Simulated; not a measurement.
# Co2Sb2S2, r2SCAN +U with spin-orbit coupling: a self-consistent calculation at fixed positions

Program: an electronic-structure code (development build), plane waves with its own PAW datasets. The cell is strained, with displaced atoms. It was generated, and needn't be a real material.

## Input

Lengths are in Å, energies in eV and positions fractional. Keys for the starting density, mixing and convergence are left out.

```yaml
crystal:
  lattice:
    - [4.944058, -0.030089, 0.000658]
    - [-0.036134, 5.961518, -0.008913]
    - [0.000487, -0.005495, 3.666541]
  atoms:
    - { symbol: Co, position: [0.297851, 0.995808, 0.013871], spin: 3, spin_axis: [0.00013, -0.0015, 1.0] }
    - { symbol: Co, position: [0.715426, 0.497238, 0.487254], spin: -3, spin_axis: [0.00013, -0.0015, 1.0] }
    - { symbol: Sb, position: [0.049099, 0.370814, 0.987277] }
    - { symbol: Sb, position: [0.951876, 0.87326, 0.48053] }
    - { symbol: S, position: [0.434965, 0.641152, 0.006484] }
    - { symbol: S, position: [0.547071, 0.141306, 0.5044] }
kpoints:
  mp_grid: { grid: [4, 3, 5], shift: [0.5, 0.5, 0.0] }
magnetization:
  noncollinear: true
  spin_orbit: true
scf:
  occupations: { method: fermi_dirac }
hamiltonian:
  pseudopotentials: { kind: paw_fr }
  xc: r2scan
  hubbard:
    projectors: all-electron-ortho-atomic
    sites: [{ species: Co, l: d, u: 3.1, j: 0.64 }]
basis:
  ecutwfc: 500
```

## Result

- Free energy: -25047.1600 eV per cell, -4174.5267 eV per atom (its zero depends on the PAW datasets)
- Energy extrapolated to zero smearing: -25047.1361 eV per cell
- Valence electrons: 76
- k-points at the start of the run: 60
- Spin: spinor wavefunctions
- Total spin moment of the cell: about (0.0, 0.0, 0.0) μB

Electrons near each atom are the smooth valence density's integral over a sphere (radii in Å: Co 1.39, Sb 1.40, S 1.32). The spheres may overlap, only waves up to 11 Å⁻¹ are summed, and the values aren't ionic charges. The spin moments are the program's own, under a smooth weight round each atom that overlaps its neighbours', so an atom can show some of a neighbour's spin and they needn't add up to the total.

| Atom | Electrons | Spin moment (x, y, z), μB |
|---|---|---|
| Co 1 | 16.93 | 0.00, 0.00, 1.24 |
| Co 2 | 16.83 | 0.00, 0.00, -1.28 |
| Sb 3 | 13.18 | 0.00, 0.00, 0.06 |
| Sb 4 | 13.14 | 0.00, 0.00, -0.07 |
| S 5 | 5.48 | 0.00, 0.00, 0.01 |
| S 6 | 5.46 | 0.00, 0.00, 0.00 |

Eigenvalues of the Hubbard occupation matrices (spin and orbital together):

- Co 1 3d: 0.18 0.26 0.82 0.88 0.92 0.94 0.96 0.96 0.97 0.97
- Co 2 3d: 0.17 0.25 0.82 0.89 0.92 0.94 0.96 0.97 0.97 0.97

Long-wave Fourier components of the smooth valence density, as the integral over the cell of the density times exp(-iG·r), in electrons:

| h k l | d, Å | Re | Im |
|---|---|---|---|
| 0 1 0 | 5.961 | 0.13 | 0.00 |
| 1 0 0 | 4.944 | 6.82 | -0.21 |
| 1 -1 0 | 3.828 | 0.94 | -21.1 |
| 1 1 0 | 3.783 | -3.13 | -21.2 |
| 0 0 1 | 3.667 | 0.04 | -2.79 |
| 0 1 -1 | 3.127 | 8.10 | -6.99 |
| 0 1 1 | 3.119 | 11.1 | -9.48 |
| 0 2 0 | 2.981 | 23.5 | 13.6 |
| 1 0 1 | 2.945 | -0.51 | -30.8 |
| 1 0 -1 | 2.945 | -1.27 | -31.3 |
| 1 -1 1 | 2.651 | -17.0 | 13.2 |
| 1 -1 -1 | 2.645 | -11.3 | 15.3 |
| 1 1 -1 | 2.635 | -12.8 | -12.4 |
| 1 1 1 | 2.631 | -14.5 | -14.4 |

This state isn't known to be the ground state.
